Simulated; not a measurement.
# YPb3, PBE0: a self-consistent calculation at fixed positions

Program: an electronic-structure code (development build), plane waves with its own PAW datasets. The cell matches entry 1523308 of the Crystallography Open Database, at 1.013 times its volume per atom.

## Input

Lengths are in Å, energies in eV and positions fractional. Keys for the starting density, mixing and convergence are left out.

```yaml
crystal:
  lattice:
    - [4.843879, 0.0, 0.0]
    - [0.0, 4.843879, 0.0]
    - [0.0, 0.0, 4.843879]
  atoms:
    - { symbol: "Y", position: [0.0, 0.0, 0.0] }
    - { symbol: Pb, position: [0.0, 0.5, 0.5] }
    - { symbol: Pb, position: [0.5, 0.0, 0.5] }
    - { symbol: Pb, position: [0.5, 0.5, 0.0] }
kpoints:
  mp_grid: { grid: [2, 2, 2], shift: [0, 0, 0] }
magnetization:
  spin_polarized: false
scf:
  occupations: { method: fermi_dirac }
hamiltonian:
  pseudopotentials: { kind: paw }
  xc: pbe0
basis:
  ecutwfc: 420
```

## Result

The hybrid ran on the mesh above. Its free energy and density were then corrected to a 4×4×4 mesh, by adding the change that a PBE run showed between the two meshes.

- Free energy: -39573.0540 eV per cell, -9893.2635 eV per atom (its zero depends on the PAW datasets)
- Valence electrons: 53
- k-points at the start of the run: 4
- Spin: not polarised

Electrons near each atom are the smooth valence density's integral over a sphere (radii in Å: Y 1.40, Pb 1.40). The spheres may overlap, only waves up to 11 Å⁻¹ are summed, and the values aren't ionic charges.

| Atom | Electrons |
|---|---|
| Y 1 | 8.73 |
| Pb 2 | 12.05 |
| Pb 3 | 12.05 |
| Pb 4 | 12.05 |

Long-wave Fourier components of the smooth valence density, as its integral over the cell times exp(-iG·r), in electrons:

| h k l | d, Å | Re | Im |
|---|---|---|---|
| 0 0 1 | 4.844 | -2.90 | 0.00 |
| 0 1 0 | 4.844 | -2.90 | 0.00 |
| 1 0 0 | 4.844 | -2.90 | 0.00 |
| 0 1 1 | 3.425 | -2.64 | 0.00 |
| 0 1 -1 | 3.425 | -2.64 | 0.00 |
| 1 0 1 | 3.425 | -2.64 | 0.00 |
| 1 0 -1 | 3.425 | -2.64 | 0.00 |
| 1 1 0 | 3.425 | -2.64 | 0.00 |
| 1 -1 0 | 3.425 | -2.64 | 0.00 |
| 1 1 1 | 2.797 | 25.5 | 0.00 |
| 1 1 -1 | 2.797 | 25.5 | 0.00 |
| 1 -1 1 | 2.797 | 25.5 | 0.00 |
| 1 -1 -1 | 2.797 | 25.5 | 0.00 |
| 0 0 2 | 2.422 | 21.1 | 0.00 |

This state isn't known to be the ground state.
